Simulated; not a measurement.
# Ag3Sn3Cl3, BLYP: a self-consistent calculation at fixed positions

Program: an electronic-structure code (development build), plane waves with its own PAW datasets. The cell is a known structure type with other elements put in, then strained and with its atoms displaced. It was generated, and needn't be a real material.

## Input

Lengths are in Å, energies in eV and positions fractional. Keys for the starting density, mixing and convergence are left out.

```yaml
crystal:
  lattice:
    - [2.455263, 4.136661, -0.022697]
    - [-2.569382, 4.202547, 0.031738]
    - [-0.123512, 0.011843, 10.810926]
  atoms:
    - { symbol: Ag, position: [0.34487, 0.340779, 0.1868] }
    - { symbol: Ag, position: [0.340311, 0.327526, 0.815331] }
    - { symbol: Sn, position: [0.331144, 0.338218, 0.498917] }
    - { symbol: Cl, position: [0.001265, 0.004087, 0.340067] }
    - { symbol: Cl, position: [0.985211, 0.018557, 0.662028] }
    - { symbol: Cl, position: [0.99848, 0.002756, 0.996213] }
    - { symbol: Ag, position: [0.661559, 0.66937, 0.50598] }
    - { symbol: Sn, position: [0.674888, 0.654092, 0.148107] }
    - { symbol: Sn, position: [0.669319, 0.664168, 0.853811] }
kpoints:
  mp_grid: { grid: [4, 4, 2], shift: [0.5, 0.0, 0.5] }
magnetization:
  spin_polarized: false
scf:
  occupations: { method: fermi_dirac, width: 0.0578 }
  lower_state_search: "off"
hamiltonian:
  pseudopotentials: { kind: paw }
  xc: blyp
basis:
  ecutwfc: 420
```

## Result

- Free energy: -44193.1323 eV per cell, -4910.3480 eV per atom (its zero depends on the PAW datasets)
- Energy extrapolated to zero smearing: -44193.0988 eV per cell
- Valence electrons: 120
- k-points at the start of the run: 16
- Spin: not polarised

Electrons near each atom are the smooth valence density's integral over a sphere (radii in Å: Ag 1.40, Sn 1.40, Cl 1.28). The spheres may overlap, only waves up to 11 Å⁻¹ are summed, and the values aren't ionic charges.

| Atom | Electrons |
|---|---|
| Ag 1 | 18.00 |
| Ag 2 | 17.98 |
| Sn 3 | 12.01 |
| Cl 4 | 6.14 |
| Cl 5 | 6.14 |
| Cl 6 | 6.15 |
| Ag 7 | 17.99 |
| Sn 8 | 12.05 |
| Sn 9 | 12.05 |

Long-wave Fourier components of the smooth valence density, as its integral over the cell times exp(-iG·r), in electrons:

| h k l | d, Å | Re | Im |
|---|---|---|---|
| 0 0 1 | 10.809 | -1.61 | 0.61 |
| 0 0 2 | 5.404 | -0.54 | -0.37 |
| 0 1 0 | 4.354 | -24.4 | -5.28 |
| 1 0 0 | 4.252 | -24.4 | -2.95 |
| 1 1 0 | 4.168 | -20.7 | 4.75 |
| 0 1 1 | 4.067 | -0.09 | -3.04 |
| 0 1 -1 | 4.011 | -0.36 | -5.80 |
| 1 0 -1 | 3.981 | 0.94 | -3.52 |
| 1 0 1 | 3.933 | -0.26 | -3.48 |
| 1 1 1 | 3.892 | 1.77 | 3.04 |
| 1 1 -1 | 3.887 | -0.39 | 6.19 |
| 0 0 3 | 3.603 | -54.1 | 2.38 |
| 0 1 2 | 3.424 | 2.38 | 18.6 |
| 1 0 -2 | 3.371 | -0.16 | 14.6 |

This state isn't known to be the ground state.
